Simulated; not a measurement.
# KCrS2, BLYP +U: a self-consistent calculation at fixed positions

Program: an electronic-structure code (development build), plane waves with its own PAW datasets. The cell is a known structure type with other elements put in, then strained and with its atoms displaced. It was generated, and needn't be a real material.

## Input

Lengths are in Å, energies in eV and positions fractional. Keys for the starting density, mixing and convergence are left out.

```yaml
crystal:
  lattice:
    - [3.934694, 0.037502, -0.008978]
    - [-1.934869, 3.211086, -0.122911]
    - [-0.037726, -2.416587, 7.160438]
  atoms:
    - { symbol: K, position: [0.108208, 0.267878, 0.419334] }
    - { symbol: Cr, position: [0.984262, 0.99085, 0.012039] }
    - { symbol: S, position: [0.272151, 0.567674, 0.811572] }
    - { symbol: S, position: [0.747464, 0.5093, 0.224568] }
kpoints:
  mp_grid: { grid: [5, 6, 3], shift: [0.5, 0.0, 0.0] }
magnetization:
  spin_polarized: true
scf:
  occupations: { method: gaussian, width: 0.0185 }
hamiltonian:
  pseudopotentials: { kind: paw }
  xc: blyp
  hubbard:
    projectors: all-electron-ortho-atomic
    sites: [{ species: Cr, l: d, u_eff: 2.77 }]
    double_counting: amf
basis:
  ecutwfc: 420
```

## Result

- Free energy: -6743.5224 eV per cell, -1685.8806 eV per atom (its zero depends on the PAW datasets)
- Energy extrapolated to zero smearing: -6743.5224 eV per cell
- Valence electrons: 35
- k-points at the start of the run: 46
- Spin: collinear
- Total spin moment of the cell: about 1.0 μB

Electrons near each atom are the smooth valence density's integral over a sphere (radii in Å: K 1.40, Cr 1.40, S 1.32). The spheres may overlap, only waves up to 11 Å⁻¹ are summed, and the values aren't ionic charges. The spin moments are the program's own, from other spheres that don't overlap.

| Atom | Electrons | Spin moment, μB |
|---|---|---|
| K 1 | 8.18 | 0.00 |
| Cr 2 | 12.83 | 0.80 |
| S 3 | 5.25 | 0.05 |
| S 4 | 5.46 | 0.03 |

Eigenvalues of the Hubbard occupation matrices (spin up; spin down):

- Cr 2 3d: 0.05 0.35 0.36 0.99 0.99; 0.06 0.06 0.36 0.42 0.99

Long-wave Fourier components of the smooth valence density, as its integral over the cell times exp(-iG·r), in electrons:

| h k l | d, Å | Re | Im |
|---|---|---|---|
| 0 0 1 | 7.060 | 8.70 | -5.09 |
| 0 0 2 | 3.530 | 7.37 | 4.66 |
| 1 0 0 | 3.322 | 13.7 | -2.45 |
| 1 -1 0 | 3.271 | 12.1 | 4.88 |
| 1 0 -1 | 3.267 | 1.50 | 6.48 |
| 0 1 -1 | 3.223 | 12.2 | 5.70 |
| 1 -1 1 | 3.210 | 3.41 | -6.12 |
| 0 1 0 | 3.019 | 3.52 | -3.22 |
| 0 1 -2 | 2.851 | 8.94 | -0.25 |
| 1 0 1 | 2.799 | 8.51 | 0.27 |
| 1 -1 -1 | 2.773 | 8.69 | 0.02 |
| 1 0 -2 | 2.703 | 5.92 | -2.80 |
| 1 -1 2 | 2.665 | 4.83 | 3.30 |
| 0 1 1 | 2.475 | 5.18 | 4.32 |

This state isn't known to be the ground state.
